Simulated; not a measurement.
# Ti2Ge2Er2, r2SCAN +U: a self-consistent calculation at fixed positions

Program: an electronic-structure code (development build), plane waves with its own PAW datasets. The cell matches entry 1532022 of the Crystallography Open Database, at 1.043 times its volume per atom.

## Input

Lengths are in Å, energies in eV and positions fractional. Keys for the starting density, mixing and convergence are left out.

```yaml
crystal:
  lattice:
    - [4.06748687, 0.0, 0.0]
    - [0.0, 4.06748687, 0.0]
    - [0.0, 0.0, 7.64971083]
  atoms:
    - { symbol: Ti, position: [0.75, 0.25, 0.0] }
    - { symbol: Ti, position: [0.25, 0.75, 0.0] }
    - { symbol: Ge, position: [0.25, 0.25, 0.2491] }
    - { symbol: Ge, position: [0.75, 0.75, 0.7509] }
    - { symbol: Er, position: [0.25, 0.25, 0.6569] }
    - { symbol: Er, position: [0.75, 0.75, 0.3431] }
kpoints:
  mp_grid: { grid: [5, 5, 3], shift: [0.0, 0.0, 0.0] }
magnetization:
  spin_polarized: true
scf:
  occupations: { method: gaussian, width: 0.1035 }
hamiltonian:
  pseudopotentials: { kind: paw }
  xc: r2scan
  hubbard:
    projectors: all-electron-ortho-atomic
    sites: [{ species: Ti, l: d, u_eff: 4.18 }]
basis:
  ecutwfc: 500
```

## Result

- Free energy: -37811.9689 eV per cell, -6301.9948 eV per atom (its zero depends on the PAW datasets)
- Energy extrapolated to zero smearing: -37811.9536 eV per cell
- Valence electrons: 96
- k-points at the start of the run: 38 (the crystal's symmetry wasn't imposed)
- Spin: collinear
- Total spin moment of the cell: about 11.3 μB

Electrons near each atom are the smooth valence density's integral over a sphere (radii in Å: Ti 1.40, Ge 1.40, Er 1.40). The spheres may overlap, only waves up to 11 Å⁻¹ are summed, and the values aren't ionic charges. The spin moments are the program's own, from other spheres that don't overlap.

| Atom | Electrons | Spin moment, μB |
|---|---|---|
| Ti 1 | 10.82 | 1.71 |
| Ti 2 | 10.82 | 1.71 |
| Ge 3 | 13.18 | -0.15 |
| Ge 4 | 13.18 | -0.15 |
| Er 5 | 19.81 | 3.12 |
| Er 6 | 19.81 | 3.12 |

Long-wave Fourier components of the smooth valence density, as its integral over the cell times exp(-iG·r), in electrons:

| h k l | d, Å | Re | Im |
|---|---|---|---|
| 0 0 1 | 7.650 | -0.41 | 0.00 |
| 0 0 2 | 3.825 | -17.9 | 0.00 |
| 0 1 1 | 3.591 | 5.15 | -0.01 |
| 0 1 -1 | 3.591 | -5.15 | 0.01 |
| 1 0 1 | 3.591 | 5.14 | 0.00 |
| 1 0 -1 | 3.591 | -5.15 | 0.00 |
| 1 1 0 | 2.876 | -32.7 | 0.01 |
| 1 -1 0 | 2.876 | 32.7 | 0.01 |
| 0 1 2 | 2.786 | -25.4 | 0.00 |
| 0 1 -2 | 2.786 | 25.4 | 0.00 |
| 1 0 2 | 2.786 | -25.4 | 0.00 |
| 1 0 -2 | 2.786 | 25.4 | 0.00 |
| 1 1 1 | 2.692 | 27.9 | 0.00 |
| 1 1 -1 | 2.692 | 27.9 | 0.00 |

A later search on this cell and these settings reached a state 3.9 meV per atom lower, so the state above isn't the ground state. An open f shell has many self-consistent states, and a run often ends in a higher one.
